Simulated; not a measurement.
# Ca5Se5, a composed functional: a self-consistent calculation at fixed positions

Program: an electronic-structure code (development build), plane waves with its own PAW datasets. The cell is a slab in vacuum. It was generated, and needn't be a real material.

## Input

Lengths are in Å, energies in eV and positions fractional. Keys for the starting density, mixing and convergence are left out.

```yaml
crystal:
  lattice:
    - [5.777262, 0.0, 0.0]
    - [0.199253, -4.063841, 0.0]
    - [0.0, 0.0, 25.66056224]
  atoms:
    - { symbol: Ca, position: [0.247262, 0.292377, 0.35125537] }
    - { symbol: Ca, position: [0.806615, 0.707239, 0.41231665] }
    - { symbol: Ca, position: [0.248573, 0.237017, 0.50047556] }
    - { symbol: Ca, position: [0.788137, 0.789128, 0.56850536] }
    - { symbol: Ca, position: [0.29395, 0.17568, 0.66875239] }
    - { symbol: Se, position: [0.710906, 0.269176, 0.33124761] }
    - { symbol: Se, position: [0.30174, 0.807312, 0.41801183] }
    - { symbol: Se, position: [0.786276, 0.259717, 0.50098227] }
    - { symbol: Se, position: [0.313468, 0.775965, 0.59448789] }
    - { symbol: Se, position: [0.775419, 0.242428, 0.65426681] }
kpoints:
  mp_grid: { grid: [3, 5, 1], shift: [0.5, 0.5, 0.0] }
magnetization:
  spin_polarized: false
scf:
  occupations: { method: fermi_dirac }
  lower_state_search: "off"
hamiltonian:
  pseudopotentials: { kind: paw }
  xc:
    exchange: { pbe: { weight: 1.0, kappa: 0.933, mu: 0.1428 } }
    correlation: lda
efield:
  axis: 3
  dipole_correction: true
basis:
  ecutwfc: 420
```

## Result

- Free energy: -36442.3851 eV per cell, -3644.2385 eV per atom (its zero depends on the PAW datasets)
- Energy extrapolated to zero smearing: -36442.3789 eV per cell
- Valence electrons: 130
- k-points at the start of the run: 8
- Spin: not polarised

Electrons near each atom are the smooth valence density's integral over a sphere (radii in Å: Ca 1.40, Se 1.40). The spheres may overlap, only waves up to 11 Å⁻¹ are summed, and the values aren't ionic charges.

| Atom | Electrons |
|---|---|
| Ca 1 | 8.57 |
| Ca 2 | 8.48 |
| Ca 3 | 8.50 |
| Ca 4 | 8.60 |
| Ca 5 | 8.52 |
| Se 6 | 15.07 |
| Se 7 | 15.28 |
| Se 8 | 15.28 |
| Se 9 | 15.20 |
| Se 10 | 15.06 |

Long-wave Fourier components of the smooth valence density, as its integral over the cell times exp(-iG·r), in electrons:

| h k l | d, Å | Re | Im |
|---|---|---|---|
| 0 0 1 | 25.661 | -97.7 | 0.07 |
| 0 0 2 | 12.830 | 28.0 | -0.51 |
| 0 0 3 | 8.553 | 24.5 | 0.67 |
| 0 0 4 | 6.415 | -29.3 | 0.34 |
| 1 0 0 | 5.770 | -5.33 | 7.51 |
| 1 0 1 | 5.630 | 4.52 | -1.65 |
| 1 0 -1 | 5.630 | 0.53 | -4.68 |
| 1 0 2 | 5.263 | 4.54 | -4.86 |
| 1 0 -2 | 5.263 | 2.26 | -2.98 |
| 0 0 5 | 5.132 | 1.89 | -2.02 |
| 1 0 3 | 4.784 | -14.8 | 1.58 |
| 1 0 -3 | 4.784 | -0.47 | 4.22 |
| 1 0 4 | 4.290 | 16.8 | 11.8 |
| 1 0 -4 | 4.290 | -1.26 | 6.50 |

This state isn't known to be the ground state.
